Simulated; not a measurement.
# Os, r2SCAN: a self-consistent calculation at fixed positions

Program: an electronic-structure code (development build), plane waves with its own PAW datasets. The system is an isolated atom, molecule or cluster in a periodic box.

## Input

Lengths are in Å, energies in eV and positions fractional. Keys for the starting density, mixing and convergence are left out.

```yaml
crystal:
  lattice:
    - [9.195361, 0.0, 0.0]
    - [0.0, 10.784877, 0.0]
    - [0.0, 0.0, 9.649456]
  atoms:
    - { symbol: Os, position: [0.965698, 0.410542, 0.910155] }
kpoints:
  mp_grid: { grid: [1, 1, 1], shift: [0.0, 0.0, 0.0] }
magnetization:
  spin_polarized: false
scf:
  occupations: { method: fermi_dirac }
  lower_state_search: "off"
hamiltonian:
  pseudopotentials: { kind: paw }
  xc: r2scan
basis:
  ecutwfc: 500
```

## Result

- Free energy: -11386.3218 eV per cell, -11386.3218 eV per atom (its zero depends on the PAW datasets)
- Energy extrapolated to zero smearing: -11385.9528 eV per cell
- Valence electrons: 16
- k-points at the start of the run: 1
- Spin: not polarised

Electrons near each atom are the smooth valence density's integral over a sphere (radii in Å: Os 1.40). The spheres may overlap, only waves up to 11 Å⁻¹ are summed, and the values aren't ionic charges.

| Atom | Electrons |
|---|---|
| Os 1 | 14.06 |

Long-wave Fourier components of the smooth valence density, as its integral over the cell times exp(-iG·r), in electrons:

| h k l | d, Å | Re | Im |
|---|---|---|---|
| 0 1 0 | 10.785 | -12.8 | -8.09 |
| 0 0 1 | 9.649 | 12.7 | 8.01 |
| 1 0 0 | 9.195 | 14.5 | 3.18 |
| 0 1 1 | 7.191 | -6.12 | -12.9 |
| 0 1 -1 | 7.191 | -14.2 | 0.03 |
| 1 1 0 | 6.997 | -10.1 | -9.92 |
| 1 -1 0 | 6.997 | -13.3 | 4.81 |
| 1 0 1 | 6.657 | 9.93 | 9.83 |
| 1 0 -1 | 6.657 | 13.1 | -4.78 |
| 1 1 1 | 5.665 | -3.02 | -13.0 |
| 1 1 -1 | 5.665 | -13.0 | -2.82 |
| 1 -1 1 | 5.665 | -13.0 | -2.88 |
| 1 -1 -1 | 5.665 | -8.16 | 10.5 |
| 0 2 0 | 5.392 | 5.65 | 11.8 |

A later search on this cell and these settings reached a state 328 meV per atom lower, so the state above isn't the ground state.
